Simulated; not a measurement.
# InClS2, a composed functional: a self-consistent calculation at fixed positions

Program: an electronic-structure code (development build), plane waves with its own PAW datasets. The cell is a known structure type with other elements put in, at an estimated volume. It was generated, and needn't be a real material.

## Input

Lengths are in Å, energies in eV and positions fractional. Keys for the starting density, mixing and convergence are left out.

```yaml
crystal:
  lattice:
    - [1.961586, 3.397561, 0.0]
    - [-1.961586, 3.397561, 0.0]
    - [0.0, -2.265041, 6.839502]
  atoms:
    - { symbol: In, position: [0.0, 0.0, 0.0] }
    - { symbol: Cl, position: [0.5, 0.5, 0.5] }
    - { symbol: S, position: [0.26, 0.26, 0.78] }
    - { symbol: S, position: [0.74, 0.74, 0.22] }
kpoints:
  mp_grid: { grid: [5, 5, 3], shift: [0.0, 0.0, 0.0] }
magnetization:
  spin_polarized: false
scf:
  occupations: { method: fermi_dirac }
  lower_state_search: "off"
hamiltonian:
  pseudopotentials: { kind: paw }
  xc: { exchange: rpbe, correlation: vwn5 }
basis:
  ecutwfc: 420
```

## Result

- Free energy: -8608.8875 eV per cell, -2152.2219 eV per atom (its zero depends on the PAW datasets)
- Energy extrapolated to zero smearing: -8608.8264 eV per cell
- Valence electrons: 32
- k-points at the start of the run: 24
- Spin: not polarised

Electrons near each atom are the smooth valence density's integral over a sphere (radii in Å: In 1.40, Cl 1.28, S 1.32). The spheres may overlap, only waves up to 11 Å⁻¹ are summed, and the values aren't ionic charges.

| Atom | Electrons |
|---|---|
| In 1 | 11.32 |
| Cl 2 | 6.04 |
| S 3 | 5.13 |
| S 4 | 5.13 |

Long-wave Fourier components of the smooth valence density, as its integral over the cell times exp(-iG·r), in electrons:

| h k l | d, Å | Re | Im |
|---|---|---|---|
| 0 0 1 | 6.840 | 7.10 | 0.00 |
| 0 0 2 | 3.420 | 6.60 | 0.00 |
| 1 0 0 | 3.352 | 3.79 | 0.00 |
| 0 1 0 | 3.352 | 3.79 | 0.00 |
| 1 1 -1 | 3.352 | 3.79 | 0.00 |
| 1 0 -1 | 3.225 | 6.02 | 0.00 |
| 0 1 -1 | 3.225 | 6.02 | 0.00 |
| 1 1 0 | 3.225 | 6.02 | 0.00 |
| 1 0 1 | 2.833 | 14.9 | 0.00 |
| 0 1 1 | 2.833 | 14.9 | 0.00 |
| 1 1 -2 | 2.833 | 14.9 | 0.00 |
| 1 0 -2 | 2.617 | 2.49 | 0.00 |
| 0 1 -2 | 2.617 | 2.49 | 0.00 |
| 1 1 1 | 2.617 | 2.50 | 0.00 |

This state isn't known to be the ground state.
